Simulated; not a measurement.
# Dy4Pb2Pd4, LDA: a self-consistent calculation at fixed positions

Program: an electronic-structure code (development build), plane waves with its own PAW datasets. The cell matches entry 1532876 of the Crystallography Open Database, at 0.980 times its volume per atom.

## Input

Lengths are in Å, energies in eV and positions fractional. Keys for the starting density, mixing and convergence are left out.

```yaml
crystal:
  lattice:
    - [7.69774535, 0.0, 0.0]
    - [0.0, 7.69774535, 0.0]
    - [0.0, 0.0, 3.63227891]
  atoms:
    - { symbol: Dy, position: [0.1726, 0.6726, 0.5] }
    - { symbol: Dy, position: [0.3274, 0.1726, 0.5] }
    - { symbol: Dy, position: [0.8274, 0.3274, 0.5] }
    - { symbol: Dy, position: [0.6726, 0.8274, 0.5] }
    - { symbol: Pb, position: [0.0, 0.0, 0.0] }
    - { symbol: Pb, position: [0.5, 0.5, 0.0] }
    - { symbol: Pd, position: [0.3741, 0.8741, 0.0] }
    - { symbol: Pd, position: [0.1259, 0.3741, 0.0] }
    - { symbol: Pd, position: [0.6259, 0.1259, 0.0] }
    - { symbol: Pd, position: [0.8741, 0.6259, 0.0] }
kpoints:
  mp_grid: { grid: [3, 3, 5], shift: [0.5, 0.5, 0.5] }
magnetization:
  spin_polarized: false
scf:
  occupations: { method: fermi_dirac }
  lower_state_search: "off"
hamiltonian:
  pseudopotentials: { kind: paw }
  xc: lda
basis:
  ecutwfc: 420
```

## Result

- Free energy: -92140.7809 eV per cell, -9214.0781 eV per atom (its zero depends on the PAW datasets)
- Energy extrapolated to zero smearing: -92139.2360 eV per cell
- Valence electrons: 180
- k-points at the start of the run: 9
- Spin: not polarised

Electrons near each atom are the smooth valence density's integral over a sphere (radii in Å: Dy 1.40, Pb 1.40, Pd 1.40). The spheres may overlap, only waves up to 11 Å⁻¹ are summed, and the values aren't ionic charges.

| Atom | Electrons |
|---|---|
| Dy 1 | 18.00 |
| Dy 2 | 18.00 |
| Dy 3 | 18.00 |
| Dy 4 | 18.00 |
| Pb 5 | 12.13 |
| Pb 6 | 12.13 |
| Pd 7 | 17.39 |
| Pd 8 | 17.39 |
| Pd 9 | 17.39 |
| Pd 10 | 17.39 |

Long-wave Fourier components of the smooth valence density, as its integral over the cell times exp(-iG·r), in electrons:

| h k l | d, Å | Re | Im |
|---|---|---|---|
| 1 1 0 | 5.443 | -23.2 | 0.00 |
| 1 -1 0 | 5.443 | -23.2 | 0.00 |
| 0 2 0 | 3.849 | -15.1 | 0.00 |
| 2 0 0 | 3.849 | -15.1 | 0.00 |
| 0 0 1 | 3.632 | 13.9 | 0.00 |
| 1 2 0 | 3.442 | -3.90 | 0.00 |
| 1 -2 0 | 3.442 | 3.90 | 0.00 |
| 2 1 0 | 3.442 | 3.90 | 0.00 |
| 2 -1 0 | 3.442 | -3.90 | 0.00 |
| 1 1 1 | 3.021 | 3.05 | 0.00 |
| 1 1 -1 | 3.021 | 3.05 | 0.00 |
| 1 -1 1 | 3.021 | 3.05 | 0.00 |
| 1 -1 -1 | 3.021 | 3.05 | 0.00 |
| 2 2 0 | 2.722 | 28.4 | 0.00 |

This state isn't known to be the ground state.
